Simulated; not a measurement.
# IrCd2Na3O6, a composed functional: a self-consistent calculation at fixed positions

Program: an electronic-structure code (development build), plane waves with its own PAW datasets. The cell is strained, with displaced atoms. It was generated, and needn't be a real material.

## Input

Lengths are in Å, energies in eV and positions fractional. Keys for the starting density, mixing and convergence are left out.

```yaml
crystal:
  lattice:
    - [2.83818, 4.830646, 0.072805]
    - [2.741045, -4.774419, -0.198566]
    - [2.031132, -0.129065, -5.387044]
  atoms:
    - { symbol: Ir, position: [0.008632, 0.01014, 0.029663] }
    - { symbol: Cd, position: [0.636702, 0.323947, 0.014952] }
    - { symbol: Cd, position: [0.37389, 0.693746, 0.965303] }
    - { symbol: Na, position: [0.443131, 0.464711, 0.517318] }
    - { symbol: Na, position: [0.81298, 0.10585, 0.545662] }
    - { symbol: Na, position: [0.169729, 0.845001, 0.52046] }
    - { symbol: O, position: [0.659517, 0.919629, 0.229698] }
    - { symbol: O, position: [0.0723, 0.372183, 0.813098] }
    - { symbol: O, position: [0.3335, 0.067618, 0.780749] }
    - { symbol: O, position: [0.895672, 0.632769, 0.233615] }
    - { symbol: O, position: [0.851267, 0.816677, 0.79969] }
    - { symbol: O, position: [0.247721, 0.239787, 0.177509] }
kpoints:
  mp_grid: { grid: [4, 4, 4], shift: [0.0, 0.5, 0.5] }
magnetization:
  spin_polarized: false
scf:
  occupations: { method: cold, width: 0.0987 }
  lower_state_search: "off"
hamiltonian:
  pseudopotentials: { kind: paw }
  xc: { exchange: rpw86, correlation: none }
basis:
  ecutwfc: 420
```

## Result

- Free energy: -36189.1808 eV per cell, -3015.7651 eV per atom (its zero depends on the PAW datasets)
- Energy extrapolated to zero smearing: -36189.1796 eV per cell
- Valence electrons: 120
- k-points at the start of the run: 32
- Spin: not polarised

Electrons near each atom are the smooth valence density's integral over a sphere (radii in Å: Ir 1.40, Cd 1.40, Na 1.40, O 0.95). The spheres may overlap, only waves up to 11 Å⁻¹ are summed, and the values aren't ionic charges.

| Atom | Electrons |
|---|---|
| Ir 1 | 17.34 |
| Cd 2 | 18.94 |
| Cd 3 | 18.86 |
| Na 4 | 8.67 |
| Na 5 | 8.61 |
| Na 6 | 8.59 |
| O 7 | 5.75 |
| O 8 | 5.75 |
| O 9 | 5.75 |
| O 10 | 5.72 |
| O 11 | 5.78 |
| O 12 | 5.89 |

Long-wave Fourier components of the smooth valence density, as its integral over the cell times exp(-iG·r), in electrons:

| h k l | d, Å | Re | Im |
|---|---|---|---|
| 0 0 1 | 5.333 | 32.9 | 3.59 |
| 1 -1 0 | 4.796 | 9.52 | -0.31 |
| 1 0 0 | 4.630 | -3.10 | -2.47 |
| 0 1 0 | 4.480 | 7.40 | -0.07 |
| 0 1 1 | 4.241 | -3.64 | -1.78 |
| 1 0 1 | 4.194 | 1.92 | 1.02 |
| 1 -1 -1 | 3.671 | 4.14 | 3.06 |
| 1 -1 1 | 3.470 | -4.22 | -5.06 |
| 1 0 -1 | 3.061 | -12.9 | 0.54 |
| 0 1 -1 | 2.957 | -1.91 | -2.81 |
| 1 1 1 | 2.770 | 12.3 | -3.45 |
| 2 -1 0 | 2.769 | 13.5 | -3.97 |
| 0 1 2 | 2.756 | -13.8 | -8.89 |
| 1 0 2 | 2.698 | -7.18 | -6.29 |

This state isn't known to be the ground state.
